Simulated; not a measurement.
# Al9N8, PBE: a self-consistent calculation at fixed positions

Program: an electronic-structure code (development build), plane waves with its own PAW datasets. The cell is a slab in vacuum. It was generated, and needn't be a real material.

## Input

Lengths are in Å, energies in eV and positions fractional. Keys for the starting density, mixing and convergence are left out.

```yaml
crystal:
  lattice:
    - [9.36168161, 0.0, 0.0]
    - [-4.68084081, 8.1074541, 0.0]
    - [0.0, 0.0, 12.0]
  atoms:
    - { symbol: Al, position: [0.014999314, 0.007499657, 0.5], spin: 0.3333 }
    - { symbol: Al, position: [0.0, 0.333333333, 0.5] }
    - { symbol: Al, position: [0.0, 0.666666667, 0.5] }
    - { symbol: Al, position: [0.333333333, 0.0, 0.5] }
    - { symbol: Al, position: [0.333333333, 0.333333333, 0.5] }
    - { symbol: Al, position: [0.333333333, 0.666666667, 0.5] }
    - { symbol: Al, position: [0.65916701, 0.007499657, 0.5], spin: 0.3333 }
    - { symbol: Al, position: [0.666666667, 0.333333333, 0.5] }
    - { symbol: Al, position: [0.65916701, 0.651667353, 0.5], spin: 0.3333 }
    - { symbol: "N", position: [0.111111111, 0.222222222, 0.5] }
    - { symbol: "N", position: [0.111111111, 0.555555556, 0.5] }
    - { symbol: "N", position: [0.111111111, 0.888888889, 0.5] }
    - { symbol: "N", position: [0.444444444, 0.222222222, 0.5] }
    - { symbol: "N", position: [0.444444444, 0.555555556, 0.5] }
    - { symbol: "N", position: [0.444444444, 0.888888889, 0.5] }
    - { symbol: "N", position: [0.777777778, 0.222222222, 0.5] }
    - { symbol: "N", position: [0.777777778, 0.555555556, 0.5] }
kpoints:
  mp_grid: { grid: [3, 3, 1], shift: [0.0, 0.0, 0.0] }
magnetization:
  spin_polarized: true
scf:
  occupations: { method: fermi_dirac }
hamiltonian:
  pseudopotentials: { kind: paw }
  xc: pbe
basis:
  ecutwfc: 420
```

## Result

- Free energy: -7919.8600 eV per cell, -465.8741 eV per atom (its zero depends on the PAW datasets)
- Energy extrapolated to zero smearing: -7919.7829 eV per cell
- Valence electrons: 67
- k-points at the start of the run: 3
- Spin: collinear, with every site's spin moment under 0.01 μB

Electrons near each atom are the smooth valence density's integral over a sphere (radii in Å: Al 1.40, N 1.02). The spheres may overlap, only waves up to 11 Å⁻¹ are summed, and the values aren't ionic charges.

| Atom | Electrons |
|---|---|
| Al 1 | 3.09 |
| Al 2 | 3.39 |
| Al 3 | 3.39 |
| Al 4 | 3.41 |
| Al 5 | 3.41 |
| Al 6 | 3.39 |
| Al 7 | 3.09 |
| Al 8 | 3.41 |
| Al 9 | 3.09 |
| N 10 | 5.14 |
| N 11 | 5.12 |
| N 12 | 5.14 |
| N 13 | 5.11 |
| N 14 | 5.14 |
| N 15 | 5.14 |
| N 16 | 5.14 |
| N 17 | 5.14 |

Long-wave Fourier components of the smooth valence density, as its integral over the cell times exp(-iG·r), in electrons:

| h k l | d, Å | Re | Im |
|---|---|---|---|
| 0 0 1 | 12.000 | -63.5 | 0.00 |
| 0 1 0 | 8.107 | -3.86 | -3.44 |
| 1 0 0 | 8.107 | -1.05 | -5.07 |
| 1 -1 0 | 8.107 | -3.86 | -3.44 |
| 1 -1 1 | 6.718 | 3.78 | 3.33 |
| 1 -1 -1 | 6.718 | 3.78 | 3.33 |
| 0 1 1 | 6.718 | 3.78 | 3.33 |
| 0 1 -1 | 6.718 | 3.78 | 3.33 |
| 1 0 1 | 6.718 | 1.00 | 4.94 |
| 1 0 -1 | 6.718 | 1.00 | 4.94 |
| 0 0 2 | 6.000 | 54.8 | 0.00 |
| 0 1 2 | 4.823 | -3.51 | -3.05 |
| 0 1 -2 | 4.823 | -3.51 | -3.05 |
| 1 0 2 | 4.823 | -0.88 | -4.57 |

This state isn't known to be the ground state.
